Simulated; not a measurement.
# O8RbCr4, PBE: a self-consistent calculation at fixed positions

Program: an electronic-structure code (development build), plane waves with its own PAW datasets. The cell matches entry 1525024 of the Crystallography Open Database, at 0.981 times its volume per atom.

## Input

Lengths are in Å, energies in eV and positions fractional. Keys for the starting density, mixing and convergence are left out.

```yaml
crystal:
  lattice:
    - [6.94655732, 1.46572807, 0.0]
    - [6.94655732, -1.46572807, 0.0]
    - [6.90224762, 0.0, -6.90224762]
  atoms:
    - { symbol: O, position: [0.162, 0.162, 0.377] }
    - { symbol: O, position: [0.838, 0.838, 0.623] }
    - { symbol: O, position: [0.153, 0.153, 0.642] }
    - { symbol: O, position: [0.847, 0.847, 0.358] }
    - { symbol: Rb, position: [0.5, 0.5, 0.0] }
    - { symbol: O, position: [0.54, 0.54, 0.299] }
    - { symbol: O, position: [0.46, 0.46, 0.701] }
    - { symbol: Cr, position: [0.163, 0.163, 0.184], spin: 3.0 }
    - { symbol: Cr, position: [0.837, 0.837, 0.816], spin: 3.0 }
    - { symbol: O, position: [0.205, 0.205, 0.949] }
    - { symbol: O, position: [0.795, 0.795, 0.051] }
    - { symbol: Cr, position: [0.347, 0.347, 0.489], spin: -3.0 }
    - { symbol: Cr, position: [0.653, 0.653, 0.511], spin: -3.0 }
kpoints:
  mp_grid: { grid: [6, 6, 3], shift: [0.0, 0.0, 0.5] }
magnetization:
  spin_polarized: true
scf:
  occupations: { method: fermi_dirac }
hamiltonian:
  pseudopotentials: { kind: paw }
  xc: pbe
basis:
  ecutwfc: 420
```

## Result

- Free energy: -21323.4604 eV per cell, -1640.2662 eV per atom (its zero depends on the PAW datasets)
- Energy extrapolated to zero smearing: -21323.3955 eV per cell
- Valence electrons: 113
- k-points at the start of the run: 34
- Spin: collinear
- Total spin moment of the cell: about -9.0 μB

Electrons near each atom are the smooth valence density's integral over a sphere (radii in Å: O 0.95, Rb 1.40, Cr 1.40). The spheres may overlap, only waves up to 11 Å⁻¹ are summed, and the values aren't ionic charges. The spin moments are the program's own, from other spheres that don't overlap.

| Atom | Electrons | Spin moment, μB |
|---|---|---|
| O 1 | 5.75 | 0.08 |
| O 2 | 5.75 | 0.08 |
| O 3 | 5.74 | -0.01 |
| O 4 | 5.74 | -0.01 |
| Rb 5 | 7.53 | 0.00 |
| O 6 | 5.75 | 0.07 |
| O 7 | 5.75 | 0.07 |
| Cr 8 | 14.66 | -1.83 |
| Cr 9 | 14.66 | -1.83 |
| O 10 | 5.74 | -0.01 |
| O 11 | 5.74 | -0.01 |
| Cr 12 | 14.59 | -1.89 |
| Cr 13 | 14.59 | -1.89 |

Long-wave Fourier components of the smooth valence density, as the integral over the cell of the density times exp(-iG·r), in electrons:

| h k l | d, Å | Re | Im |
|---|---|---|---|
| 1 1 1 | 6.946 | -15.5 | 0.00 |
| 0 0 1 | 6.902 | -15.5 | 0.00 |
| 1 1 0 | 4.912 | -20.5 | 0.00 |
| 1 1 2 | 4.880 | -20.7 | 0.00 |
| 2 2 2 | 3.473 | 9.85 | 0.00 |
| 0 0 2 | 3.451 | 9.30 | 0.00 |
| 2 2 1 | 3.111 | 28.6 | 0.00 |
| 1 1 -1 | 3.099 | 18.2 | 0.00 |
| 2 2 3 | 3.095 | 17.9 | 0.00 |
| 1 1 3 | 3.083 | 28.6 | 0.00 |
| 0 1 0 | 2.809 | -1.20 | 0.00 |
| 1 0 0 | 2.809 | -1.20 | 0.00 |
| 0 1 1 | 2.808 | -1.30 | 0.00 |
| 1 0 1 | 2.808 | -1.30 | 0.00 |

This state isn't known to be the ground state.
